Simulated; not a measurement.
# PdCs2I6, PBE: a self-consistent calculation at fixed positions

Program: an electronic-structure code (development build), plane waves with its own PAW datasets. The cell matches entry 4300059 of the Crystallography Open Database, at 0.980 times its volume per atom.

## Input

Lengths are in Å, energies in eV and positions fractional. Keys for the starting density, mixing and convergence are left out.

```yaml
crystal:
  lattice:
    - [0.0, 5.627532, 5.627532]
    - [5.627532, 0.0, 5.627532]
    - [5.627532, 5.627532, 0.0]
  atoms:
    - { symbol: Pd, position: [0.0, 0.0, 0.0] }
    - { symbol: Cs, position: [0.25, 0.25, 0.25] }
    - { symbol: Cs, position: [0.75, 0.75, 0.75] }
    - { symbol: I, position: [0.76201, 0.23799, 0.23799] }
    - { symbol: I, position: [0.23799, 0.76201, 0.23799] }
    - { symbol: I, position: [0.23799, 0.76201, 0.76201] }
    - { symbol: I, position: [0.76201, 0.23799, 0.76201] }
    - { symbol: I, position: [0.23799, 0.23799, 0.76201] }
    - { symbol: I, position: [0.76201, 0.76201, 0.23799] }
kpoints:
  mp_grid: { grid: [3, 3, 3], shift: [0.0, 0.0, 0.0] }
magnetization:
  spin_polarized: false
scf:
  occupations: { method: fermi_dirac, width: 0.0284 }
  lower_state_search: "off"
hamiltonian:
  pseudopotentials: { kind: paw }
  xc: pbe
basis:
  ecutwfc: 420
```

## Result

- Free energy: -63398.8679 eV per cell, -7044.3187 eV per atom (its zero depends on the PAW datasets)
- Energy extrapolated to zero smearing: -63398.8673 eV per cell
- Valence electrons: 138
- k-points at the start of the run: 4
- Spin: not polarised

Electrons near each atom are the smooth valence density's integral over a sphere (radii in Å: Pd 1.40, Cs 1.40, I 1.40). The spheres may overlap, only waves up to 11 Å⁻¹ are summed, and the values aren't ionic charges.

| Atom | Electrons |
|---|---|
| Pd 1 | 17.30 |
| Cs 2 | 6.69 |
| Cs 3 | 6.69 |
| I 4 | 15.08 |
| I 5 | 15.08 |
| I 6 | 15.08 |
| I 7 | 15.08 |
| I 8 | 15.08 |
| I 9 | 15.08 |

Long-wave Fourier components of the smooth valence density, as its integral over the cell times exp(-iG·r), in electrons:

| h k l | d, Å | Re | Im |
|---|---|---|---|
| 0 0 1 | 6.498 | 23.0 | 0.00 |
| 0 1 0 | 6.498 | 23.0 | 0.00 |
| 1 0 0 | 6.498 | 23.0 | 0.00 |
| 1 1 1 | 6.498 | 23.0 | 0.00 |
| 0 1 1 | 5.628 | 32.0 | 0.00 |
| 1 0 1 | 5.628 | 32.0 | 0.00 |
| 1 1 0 | 5.628 | 32.0 | 0.00 |
| 0 1 -1 | 3.979 | -1.38 | 0.00 |
| 1 0 -1 | 3.979 | -1.38 | 0.00 |
| 1 1 2 | 3.979 | -1.38 | 0.00 |
| 1 2 1 | 3.979 | -1.38 | 0.00 |
| 1 -1 0 | 3.979 | -1.38 | 0.00 |
| 2 1 1 | 3.979 | -1.38 | 0.00 |
| 0 1 2 | 3.393 | 11.0 | 0.00 |

This state isn't known to be the ground state.
